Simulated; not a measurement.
# B2, PBE: a self-consistent calculation at fixed positions

Program: an electronic-structure code (development build), plane waves with its own PAW datasets. The cell is a crystal's, with a point defect. It was generated, and needn't be a real material.

## Input

Lengths are in Å, energies in eV and positions fractional. Keys for the starting density, mixing and convergence are left out.

```yaml
crystal:
  lattice:
    - [3.105256, 0.000358, -0.007778]
    - [-1.552319, 2.720641, -0.033756]
    - [-0.008134, -0.045461, 3.302829]
  atoms:
    - { symbol: B, position: [0.333819, 0.678497, 0.555115] }
    - { symbol: B, position: [0.676783, 0.346122, 0.483804] }
kpoints:
  mp_grid: { grid: [7, 7, 5], shift: [0.5, 0.0, 0.0] }
magnetization:
  spin_polarized: false
scf:
  occupations: { method: fermi_dirac }
  lower_state_search: "off"
hamiltonian:
  pseudopotentials: { kind: paw }
  xc: pbe
basis:
  ecutwfc: 420
```

## Result

- Free energy: -308.9761 eV per cell, -154.4881 eV per atom (its zero depends on the PAW datasets)
- Energy extrapolated to zero smearing: -308.9559 eV per cell
- Valence electrons: 6
- k-points at the start of the run: 123
- Spin: not polarised

Electrons near each atom are the smooth valence density's integral over a sphere (radii in Å: B 1.15). The spheres may overlap, only waves up to 11 Å⁻¹ are summed, and the values aren't ionic charges.

| Atom | Electrons |
|---|---|
| B 1 | 2.70 |
| B 2 | 2.70 |

Long-wave Fourier components of the smooth valence density, as its integral over the cell times exp(-iG·r), in electrons:

| h k l | d, Å | Re | Im |
|---|---|---|---|
| 0 0 1 | 3.302 | -3.08 | 0.38 |
| 0 1 0 | 2.720 | -1.02 | 0.08 |
| 1 0 0 | 2.697 | -0.91 | 0.03 |
| 1 -1 0 | 2.697 | -1.04 | -0.05 |
| 0 1 -1 | 2.128 | 0.76 | 0.03 |
| 1 0 -1 | 2.107 | 0.38 | 0.03 |
| 1 -1 1 | 2.098 | 0.46 | -0.04 |
| 1 -1 -1 | 2.079 | 0.71 | 0.12 |
| 0 1 1 | 2.071 | 0.42 | -0.09 |
| 1 0 1 | 2.071 | 0.63 | -0.10 |
| 0 0 2 | 1.651 | 0.71 | -0.18 |
| 1 1 0 | 1.566 | -0.05 | 0.01 |
| 2 -1 0 | 1.553 | -0.04 | 0.00 |
| 1 1 -1 | 1.430 | 0.06 | 0.00 |

This state isn't known to be the ground state.
